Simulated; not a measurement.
# BeK4As2, r2SCAN +U: a self-consistent calculation at fixed positions

Program: an electronic-structure code (development build), plane waves with its own PAW datasets. The cell is strained, with displaced atoms. It was generated, and needn't be a real material.

## Input

Lengths are in Å, energies in eV and positions fractional. Keys for the starting density, mixing and convergence are left out.

```yaml
crystal:
  lattice:
    - [2.8927, 4.999197, -0.003265]
    - [-2.854597, 4.977198, -0.000604]
    - [-0.016728, -3.328843, 8.710722]
  atoms:
    - { symbol: Be, position: [0.014679, 0.00685, 0.00513] }
    - { symbol: K, position: [0.423231, 0.350134, 0.128552] }
    - { symbol: K, position: [0.663666, 0.616319, 0.861614] }
    - { symbol: As, position: [0.103959, 0.040935, 0.234343] }
    - { symbol: As, position: [0.899099, 0.917771, 0.745633] }
    - { symbol: K, position: [0.185648, 0.225698, 0.639678] }
    - { symbol: K, position: [0.810089, 0.803053, 0.3885] }
kpoints:
  mp_grid: { grid: [4, 4, 2], shift: [0.0, 0.5, 0.5] }
magnetization:
  spin_polarized: false
scf:
  occupations: { method: fermi_dirac }
  lower_state_search: "off"
hamiltonian:
  pseudopotentials: { kind: paw }
  xc: r2scan
  hubbard:
    projectors: all-electron-ortho-atomic
    sites: [{ species: As, l: p, u_eff: 7.73 }]
basis:
  ecutwfc: 500
```

## Result

- Free energy: -15989.6119 eV per cell, -2284.2303 eV per atom (its zero depends on the PAW datasets)
- Energy extrapolated to zero smearing: -15989.6119 eV per cell
- Valence electrons: 68
- k-points at the start of the run: 16
- Spin: not polarised

Electrons near each atom are the smooth valence density's integral over a sphere (radii in Å: Be 1.31, K 1.40, As 1.40). The spheres may overlap, only waves up to 11 Å⁻¹ are summed, and the values aren't ionic charges.

| Atom | Electrons |
|---|---|
| Be 1 | 1.85 |
| K 2 | 7.82 |
| K 3 | 7.82 |
| As 4 | 14.32 |
| As 5 | 14.24 |
| K 6 | 7.82 |
| K 7 | 7.82 |

Eigenvalues of the Hubbard occupation matrices (for one spin):

- As 4 4p: 0.83 0.88 0.88
- As 5 4p: 0.79 0.89 0.89

Long-wave Fourier components of the smooth valence density, as its integral over the cell times exp(-iG·r), in electrons:

| h k l | d, Å | Re | Im |
|---|---|---|---|
| 0 0 1 | 8.709 | 2.05 | 1.37 |
| 1 0 0 | 4.907 | 17.9 | 2.46 |
| 1 1 -1 | 4.900 | 16.1 | 3.27 |
| 0 1 0 | 4.877 | 19.5 | 1.88 |
| 1 0 -1 | 4.669 | 5.21 | -2.56 |
| 1 1 0 | 4.659 | 3.19 | 2.36 |
| 0 1 -1 | 4.639 | 1.47 | 0.83 |
| 0 0 2 | 4.355 | -25.8 | -3.35 |
| 1 0 1 | 3.966 | -20.2 | 1.76 |
| 1 1 -2 | 3.966 | -14.7 | 3.56 |
| 0 1 1 | 3.953 | -13.3 | -4.45 |
| 1 0 -2 | 3.614 | 2.49 | 1.47 |
| 1 1 1 | 3.607 | 1.61 | -6.61 |
| 0 1 -2 | 3.598 | 0.85 | 1.36 |

This state isn't known to be the ground state.
